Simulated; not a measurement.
# TbRhIn5, r2SCAN: a self-consistent calculation at fixed positions

Program: an electronic-structure code (development build), plane waves with its own PAW datasets. The cell is strained, with displaced atoms. It was generated, and needn't be a real material.

## Input

Lengths are in Å, energies in eV and positions fractional. Keys for the starting density, mixing and convergence are left out.

```yaml
crystal:
  lattice:
    - [4.685008, 0.006229, -0.003024]
    - [0.006229, 4.591203, -0.153347]
    - [-0.00489, -0.247922, 7.624568]
  atoms:
    - { symbol: Tb, position: [0.013138, 0.971593, 0.990286], spin: 6.0 }
    - { symbol: Rh, position: [0.96405, 0.0141, 0.516627], spin: 1.0 }
    - { symbol: In, position: [0.49034, 0.475513, 0.018949] }
    - { symbol: In, position: [0.005169, 0.481907, 0.299868] }
    - { symbol: In, position: [0.475484, 0.061004, 0.310992] }
    - { symbol: In, position: [0.978055, 0.50229, 0.674028] }
    - { symbol: In, position: [0.486312, 0.026418, 0.719154] }
kpoints:
  mp_grid: { grid: [4, 4, 3], shift: [0.0, 0.5, 0.0] }
magnetization:
  spin_polarized: true
scf:
  occupations: { method: fermi_dirac }
hamiltonian:
  pseudopotentials: { kind: paw }
  xc: r2scan
basis:
  ecutwfc: 500
```

## Result

- Free energy: -44434.3897 eV per cell, -6347.7700 eV per atom (its zero depends on the PAW datasets)
- Energy extrapolated to zero smearing: -44434.3281 eV per cell
- Valence electrons: 101
- k-points at the start of the run: 24
- Spin: collinear
- Total spin moment of the cell: about 5.9 μB

Electrons near each atom are the smooth valence density's integral over a sphere (radii in Å: Tb 1.40, Rh 1.40, In 1.40). The spheres may overlap, only waves up to 11 Å⁻¹ are summed, and the values aren't ionic charges. The spin moments are the program's own, from other spheres that don't overlap.

| Atom | Electrons | Spin moment, μB |
|---|---|---|
| Tb 1 | 16.74 | 5.96 |
| Rh 2 | 16.38 | -0.01 |
| In 3 | 11.51 | -0.01 |
| In 4 | 11.53 | -0.01 |
| In 5 | 11.48 | -0.01 |
| In 6 | 11.61 | -0.01 |
| In 7 | 11.52 | -0.01 |

Long-wave Fourier components of the smooth valence density, as the integral over the cell of the density times exp(-iG·r), in electrons:

| h k l | d, Å | Re | Im |
|---|---|---|---|
| 0 0 1 | 7.612 | -2.49 | 1.21 |
| 1 0 0 | 4.685 | 18.5 | -0.06 |
| 0 1 0 | 4.584 | 17.7 | -6.50 |
| 0 1 -1 | 4.046 | -3.39 | -0.80 |
| 1 0 -1 | 3.992 | -7.81 | -6.52 |
| 1 0 1 | 3.988 | -12.3 | -2.41 |
| 0 1 1 | 3.817 | -9.24 | 8.67 |
| 0 0 2 | 3.806 | 7.22 | -2.33 |
| 1 1 0 | 3.281 | -0.74 | 5.28 |
| 1 -1 0 | 3.272 | -0.15 | -6.59 |
| 1 1 -1 | 3.067 | 17.2 | 0.21 |
| 1 -1 1 | 3.058 | 18.3 | -4.93 |
| 0 1 -2 | 3.028 | 11.6 | -0.97 |
| 1 1 1 | 2.962 | 19.0 | 1.95 |

This state isn't known to be the ground state. An open f shell has many self-consistent states, and a run often ends in a higher one.
